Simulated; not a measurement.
# Sn2P2O6H2, r2SCAN: a self-consistent calculation at fixed positions

Program: an electronic-structure code (development build), plane waves with its own PAW datasets. The cell comes from a database entry, at a slightly scaled volume.

## Input

Lengths are in Å, energies in eV and positions fractional. Keys for the starting density, mixing and convergence are left out.

```yaml
crystal:
  lattice:
    - [4.647835, 0.0, 3.997691]
    - [3.521624, -6.145087, 0.0]
    - [2.395413, 0.0, -3.997691]
  atoms:
    - { symbol: Sn, position: [0.75608, 0.27076, 0.82781] }
    - { symbol: Sn, position: [0.02684, 0.72924, 0.59857] }
    - { symbol: P, position: [0.36444, 0.27832, 0.25664] }
    - { symbol: P, position: [0.64276, 0.72168, 0.03496] }
    - { symbol: O, position: [0.5957, 0.1586, 0.1785] }
    - { symbol: O, position: [0.7543, 0.8414, 0.8371] }
    - { symbol: O, position: [0.1453, 0.4368, 0.9722] }
    - { symbol: O, position: [0.5821, 0.5632, 0.909] }
    - { symbol: O, position: [0.4087, 0.3864, 0.4878] }
    - { symbol: O, position: [0.7951, 0.6136, 0.3742] }
    - { symbol: H, position: [0.266069, 0.142695, 0.379475] }
    - { symbol: H, position: [0.408764, 0.857305, 0.02217] }
kpoints:
  mp_grid: { grid: [4, 3, 4], shift: [0.0, 0.5, 0.0] }
magnetization:
  spin_polarized: false
scf:
  occupations: { method: fermi_dirac, width: 0.034 }
  lower_state_search: "off"
hamiltonian:
  pseudopotentials: { kind: paw }
  xc: r2scan
basis:
  ecutwfc: 500
```

## Result

- Free energy: -17042.8462 eV per cell, -1420.2372 eV per atom (its zero depends on the PAW datasets)
- Energy extrapolated to zero smearing: -17042.8462 eV per cell
- Valence electrons: 76
- k-points at the start of the run: 26
- Spin: not polarised

Electrons near each atom are the smooth valence density's integral over a sphere (radii in Å: Sn 1.40, P 1.39, O 0.95, H 0.66). The spheres may overlap, only waves up to 11 Å⁻¹ are summed, and the values aren't ionic charges.

| Atom | Electrons |
|---|---|
| Sn 1 | 12.15 |
| Sn 2 | 12.15 |
| P 3 | 9.02 |
| P 4 | 9.02 |
| O 5 | 5.95 |
| O 6 | 5.95 |
| O 7 | 5.96 |
| O 8 | 5.96 |
| O 9 | 5.95 |
| O 10 | 5.95 |
| H 11 | 0.81 |
| H 12 | 0.81 |

Long-wave Fourier components of the smooth valence density, as its integral over the cell times exp(-iG·r), in electrons:

| h k l | d, Å | Re | Im |
|---|---|---|---|
| 0 1 0 | 6.145 | -16.0 | 0.00 |
| 1 0 0 | 5.422 | -2.50 | 17.5 |
| 1 1 0 | 5.422 | -2.50 | 17.5 |
| 0 0 1 | 4.302 | 4.90 | 10.4 |
| 0 1 1 | 4.302 | -4.90 | -10.4 |
| 1 2 0 | 3.391 | 1.83 | -9.71 |
| 1 -1 0 | 3.391 | 1.83 | -9.71 |
| 1 1 -1 | 3.351 | 1.45 | -19.9 |
| 1 -1 -1 | 3.351 | -1.45 | 19.9 |
| 0 2 0 | 3.072 | -15.5 | 0.00 |
| 0 1 -1 | 3.057 | 5.22 | -5.13 |
| 0 2 1 | 3.057 | -5.22 | -5.13 |
| 2 1 0 | 3.021 | 2.17 | 10.0 |
| 1 0 1 | 2.968 | -13.9 | 14.9 |

This state isn't known to be the ground state.
